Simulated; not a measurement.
# Ga2H2Ge2Ca2, PBE0: a self-consistent calculation at fixed positions

Program: an electronic-structure code (development build), plane waves with its own PAW datasets. The cell is strained, with displaced atoms. It was generated, and needn't be a real material.

## Input

Lengths are in Å, energies in eV and positions fractional. Keys for the starting density, mixing and convergence are left out.

```yaml
crystal:
  lattice:
    - [2.103006, 3.580626, -4.82966]
    - [-2.066127, 3.555262, -0.00305]
    - [2.1095, 3.576232, 4.829177]
  atoms:
    - { symbol: Ga, position: [0.054947, 0.654326, 0.628981] }
    - { symbol: Ga, position: [0.556541, 0.666285, 0.126672] }
    - { symbol: H, position: [0.369999, 0.670233, 0.305092] }
    - { symbol: H, position: [0.857265, 0.676118, 0.802257] }
    - { symbol: Ge, position: [0.447136, 0.326729, 0.879522] }
    - { symbol: Ge, position: [0.947232, 0.353079, 0.377741] }
    - { symbol: Ca, position: [0.008411, 0.01793, 0.005413] }
    - { symbol: Ca, position: [0.494062, 0.012602, 0.502953] }
kpoints:
  mp_grid: { grid: [2, 3, 2], shift: [0, 0, 0] }
magnetization:
  spin_polarized: false
scf:
  occupations: { method: fermi_dirac }
hamiltonian:
  pseudopotentials: { kind: paw }
  xc: pbe0
basis:
  ecutwfc: 420
```

## Result

The hybrid ran on the mesh above. Its free energy and density were then corrected to a 3×5×3 mesh, by adding the change that a PBE run showed between the two meshes.

- Free energy: -19829.8805 eV per cell, -2478.7351 eV per atom (its zero depends on the PAW datasets)
- Valence electrons: 76
- k-points at the start of the run: 8
- Spin: not polarised

Electrons near each atom are the smooth valence density's integral over a sphere (radii in Å: Ga 1.40, H 0.66, Ge 1.40, Ca 1.40). The spheres may overlap, only waves up to 11 Å⁻¹ are summed, and the values aren't ionic charges.

| Atom | Electrons |
|---|---|
| Ga 1 | 12.24 |
| Ga 2 | 12.27 |
| H 3 | 0.68 |
| H 4 | 0.66 |
| Ge 5 | 13.12 |
| Ge 6 | 13.11 |
| Ca 7 | 8.41 |
| Ca 8 | 8.42 |

Long-wave Fourier components of the smooth valence density, as its integral over the cell times exp(-iG·r), in electrons:

| h k l | d, Å | Re | Im |
|---|---|---|---|
| 0 0 1 | 5.794 | 0.20 | -0.11 |
| 1 0 0 | 5.790 | -0.01 | -0.59 |
| 1 0 -1 | 4.829 | -24.8 | -0.03 |
| 1 1 0 | 3.785 | -2.71 | -0.61 |
| 0 1 1 | 3.781 | 2.21 | -0.12 |
| 1 0 1 | 3.619 | -6.08 | -0.01 |
| 0 1 0 | 3.584 | -10.2 | -1.10 |
| 1 1 1 | 3.567 | -10.2 | -1.02 |
| 1 0 -2 | 2.942 | -0.50 | -0.31 |
| 2 0 -1 | 2.941 | 0.01 | -1.01 |
| 0 0 2 | 2.897 | 9.85 | 1.49 |
| 2 0 0 | 2.895 | 39.2 | 1.39 |
| 1 1 -1 | 2.880 | 41.4 | 1.43 |
| 1 -1 -1 | 2.876 | 14.0 | -0.73 |

This state isn't known to be the ground state.
